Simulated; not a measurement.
# Se2Lu2Ag2, PBE0: a self-consistent calculation at fixed positions

Program: an electronic-structure code (development build), plane waves with its own PAW datasets. The cell is a known structure type with other elements put in, at an estimated volume. It was generated, and needn't be a real material.

## Input

Lengths are in Å, energies in eV and positions fractional. Keys for the starting density, mixing and convergence are left out.

```yaml
crystal:
  lattice:
    - [4.600516, 0.0, 0.0]
    - [-2.300258, 3.984166, 0.0]
    - [0.0, 0.0, 7.178195]
  atoms:
    - { symbol: Se, position: [0.3333, 0.6667, 0.279] }
    - { symbol: Se, position: [0.6666, 0.3333, 0.779] }
    - { symbol: Lu, position: [0.0, 0.0, 0.0] }
    - { symbol: Lu, position: [0.0, 0.0, 0.5] }
    - { symbol: Ag, position: [0.3333, 0.6667, 0.685] }
    - { symbol: Ag, position: [0.6666, 0.3333, 0.185] }
kpoints:
  mp_grid: { grid: [3, 3, 2], shift: [0, 0, 0] }
magnetization:
  spin_polarized: false
scf:
  occupations: { method: gaussian, width: 0.0906 }
hamiltonian:
  pseudopotentials: { kind: paw }
  xc: pbe0
basis:
  ecutwfc: 420
```

## Result

The hybrid ran on the mesh above. Its free energy and density were then corrected to a 5×5×3 mesh, by adding the change that a PBE run showed between the two meshes.

- Free energy: -55589.0309 eV per cell, -9264.8385 eV per atom (its zero depends on the PAW datasets)
- Valence electrons: 120
- k-points at the start of the run: 8
- Spin: not polarised

Electrons near each atom are the smooth valence density's integral over a sphere (radii in Å: Se 1.40, Lu 1.40, Ag 1.40). The spheres may overlap, only waves up to 11 Å⁻¹ are summed, and the values aren't ionic charges.

| Atom | Electrons |
|---|---|
| Se 1 | 15.01 |
| Se 2 | 15.01 |
| Lu 3 | 22.73 |
| Lu 4 | 22.73 |
| Ag 5 | 18.22 |
| Ag 6 | 18.22 |

Long-wave Fourier components of the smooth valence density, as its integral over the cell times exp(-iG·r), in electrons:

| h k l | d, Å | Re | Im |
|---|---|---|---|
| 0 1 0 | 3.984 | 11.7 | 0.00 |
| 1 0 0 | 3.984 | 11.7 | -0.02 |
| 1 -1 0 | 3.984 | 11.7 | -0.02 |
| 0 0 2 | 3.589 | -4.45 | -12.1 |
| 0 1 1 | 3.484 | -1.94 | -13.3 |
| 0 1 -1 | 3.484 | 1.94 | -13.3 |
| 1 0 1 | 3.484 | 1.96 | 13.3 |
| 1 0 -1 | 3.484 | -1.91 | 13.3 |
| 1 -1 1 | 3.484 | -1.96 | -13.3 |
| 1 -1 -1 | 3.484 | 1.91 | -13.3 |
| 0 1 2 | 2.667 | 48.9 | 4.83 |
| 0 1 -2 | 2.667 | 48.9 | -4.83 |
| 1 0 2 | 2.667 | 48.9 | 4.84 |
| 1 0 -2 | 2.667 | 48.9 | -4.83 |

This state isn't known to be the ground state.
